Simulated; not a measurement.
# Er4Ge8Rh4, PBE: a self-consistent calculation at fixed positions

Program: an electronic-structure code (development build), plane waves with its own PAW datasets. The cell is a known structure type with other elements put in, then strained and with its atoms displaced. It was generated, and needn't be a real material.

## Input

Lengths are in Å, energies in eV and positions fractional. Keys for the starting density, mixing and convergence are left out.

```yaml
crystal:
  lattice:
    - [0.032114, 8.402813, 0.087795]
    - [4.078519, 0.015672, 0.025024]
    - [2.007444, 4.127274, -7.783331]
  atoms:
    - { symbol: Er, position: [0.703586, 0.207637, 0.592065] }
    - { symbol: Er, position: [0.296398, 0.793252, 0.403668] }
    - { symbol: Er, position: [0.258048, 0.999575, 0.008314] }
    - { symbol: Er, position: [0.739658, 0.003615, 0.996822] }
    - { symbol: Ge, position: [0.359963, 0.199387, 0.600219] }
    - { symbol: Ge, position: [0.039337, 0.207199, 0.605678] }
    - { symbol: Ge, position: [0.643932, 0.811951, 0.390795] }
    - { symbol: Ge, position: [0.957619, 0.818518, 0.390054] }
    - { symbol: Ge, position: [0.920746, 0.430219, 0.153975] }
    - { symbol: Ge, position: [0.079839, 0.57889, 0.835785] }
    - { symbol: Ge, position: [0.57447, 0.594025, 0.84102] }
    - { symbol: Ge, position: [0.415332, 0.437432, 0.153542] }
    - { symbol: Rh, position: [0.602627, 0.357253, 0.295091] }
    - { symbol: Rh, position: [0.094713, 0.361425, 0.301318] }
    - { symbol: Rh, position: [0.40023, 0.655432, 0.706872] }
    - { symbol: Rh, position: [0.898598, 0.66031, 0.705599] }
kpoints:
  mp_grid: { grid: [3, 5, 3], shift: [0.0, 0.5, 0.5] }
magnetization:
  spin_polarized: false
scf:
  occupations: { method: fermi_dirac }
  lower_state_search: "off"
hamiltonian:
  pseudopotentials: { kind: paw }
  xc: pbe
basis:
  ecutwfc: 420
```

## Result

- Free energy: -108324.9965 eV per cell, -6770.3123 eV per atom (its zero depends on the PAW datasets)
- Energy extrapolated to zero smearing: -108323.8892 eV per cell
- Valence electrons: 268
- k-points at the start of the run: 23
- Spin: not polarised

Electrons near each atom are the smooth valence density's integral over a sphere (radii in Å: Er 1.40, Ge 1.40, Rh 1.40). The spheres may overlap, only waves up to 11 Å⁻¹ are summed, and the values aren't ionic charges.

| Atom | Electrons |
|---|---|
| Er 1 | 20.24 |
| Er 2 | 20.22 |
| Er 3 | 20.05 |
| Er 4 | 20.05 |
| Ge 5 | 13.50 |
| Ge 6 | 13.54 |
| Ge 7 | 13.56 |
| Ge 8 | 13.56 |
| Ge 9 | 13.28 |
| Ge 10 | 13.30 |
| Ge 11 | 13.51 |
| Ge 12 | 13.41 |
| Rh 13 | 16.82 |
| Rh 14 | 16.86 |
| Rh 15 | 16.81 |
| Rh 16 | 16.82 |

Long-wave Fourier components of the smooth valence density, as its integral over the cell times exp(-iG·r), in electrons:

| h k l | d, Å | Re | Im |
|---|---|---|---|
| 0 0 1 | 7.838 | -23.6 | -1.02 |
| 1 0 0 | 7.470 | -4.86 | 0.41 |
| 1 0 1 | 7.341 | -6.27 | -0.88 |
| 1 0 -1 | 4.479 | 4.61 | -0.03 |
| 1 0 2 | 4.396 | 0.96 | -0.17 |
| 2 0 1 | 4.201 | -25.6 | 2.83 |
| 0 1 0 | 3.958 | -11.8 | 2.91 |
| 0 1 1 | 3.935 | -11.5 | 2.37 |
| 0 0 2 | 3.919 | -4.15 | 0.00 |
| 2 0 0 | 3.735 | -6.95 | 0.94 |
| 1 1 1 | 3.680 | -11.6 | -2.34 |
| 2 0 2 | 3.671 | -9.76 | 1.87 |
| 1 -1 0 | 3.658 | -12.4 | 3.43 |
| 1 1 0 | 3.357 | 7.16 | 0.29 |

This state isn't known to be the ground state.
